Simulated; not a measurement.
# Hg6HfCs2, PBEsol: a self-consistent calculation at fixed positions

Program: an electronic-structure code (development build), plane waves with its own PAW datasets. The cell is a known structure type with other elements put in, at an estimated volume. It was generated, and needn't be a real material.

## Input

Lengths are in Å, energies in eV and positions fractional. Keys for the starting density, mixing and convergence are left out.

```yaml
crystal:
  lattice:
    - [0.0, 5.24899, 5.24899]
    - [5.24899, 0.0, 5.24899]
    - [5.24899, 5.24899, 0.0]
  atoms:
    - { symbol: Hg, position: [0.7563, 0.2437, 0.2437] }
    - { symbol: Hg, position: [0.2437, 0.7563, 0.2437] }
    - { symbol: Hg, position: [0.2437, 0.7563, 0.7563] }
    - { symbol: Hg, position: [0.7563, 0.2437, 0.7563] }
    - { symbol: Hg, position: [0.2437, 0.2437, 0.7563] }
    - { symbol: Hg, position: [0.7563, 0.7563, 0.2437] }
    - { symbol: Hf, position: [0.0, 0.0, 0.0] }
    - { symbol: Cs, position: [0.25, 0.25, 0.25] }
    - { symbol: Cs, position: [0.75, 0.75, 0.75] }
kpoints:
  mp_grid: { grid: [3, 3, 3], shift: [0.0, 0.0, 0.0] }
magnetization:
  spin_polarized: false
scf:
  occupations: { method: fermi_dirac, width: 0.078 }
  lower_state_search: "off"
hamiltonian:
  pseudopotentials: { kind: paw }
  xc: pbesol
basis:
  ecutwfc: 420
```

## Result

- Free energy: -108775.7287 eV per cell, -12086.1921 eV per atom (its zero depends on the PAW datasets)
- Energy extrapolated to zero smearing: -108775.6380 eV per cell
- Valence electrons: 164
- k-points at the start of the run: 4
- Spin: not polarised

Electrons near each atom are the smooth valence density's integral over a sphere (radii in Å: Hg 1.40, Hf 1.40, Cs 1.40). The spheres may overlap, only waves up to 11 Å⁻¹ are summed, and the values aren't ionic charges.

| Atom | Electrons |
|---|---|
| Hg 1 | 18.62 |
| Hg 2 | 18.62 |
| Hg 3 | 18.62 |
| Hg 4 | 18.62 |
| Hg 5 | 18.62 |
| Hg 6 | 18.62 |
| Hf 7 | 24.50 |
| Cs 8 | 6.70 |
| Cs 9 | 6.70 |

Long-wave Fourier components of the smooth valence density, as its integral over the cell times exp(-iG·r), in electrons:

| h k l | d, Å | Re | Im |
|---|---|---|---|
| 0 0 1 | 6.061 | 27.4 | 0.00 |
| 0 1 0 | 6.061 | 27.4 | 0.00 |
| 1 0 0 | 6.061 | 27.4 | 0.00 |
| 1 1 1 | 6.061 | 27.4 | 0.00 |
| 0 1 1 | 5.249 | 44.3 | 0.00 |
| 1 0 1 | 5.249 | 44.3 | 0.00 |
| 1 1 0 | 5.249 | 44.3 | 0.00 |
| 1 1 2 | 3.712 | -0.71 | 0.00 |
| 1 2 1 | 3.712 | -0.71 | 0.00 |
| 1 -1 0 | 3.712 | -0.71 | 0.00 |
| 2 1 1 | 3.712 | -0.71 | 0.00 |
| 0 1 -1 | 3.712 | -0.71 | 0.00 |
| 1 0 -1 | 3.712 | -0.71 | 0.00 |
| 0 1 2 | 3.165 | 16.8 | 0.00 |

This state isn't known to be the ground state.
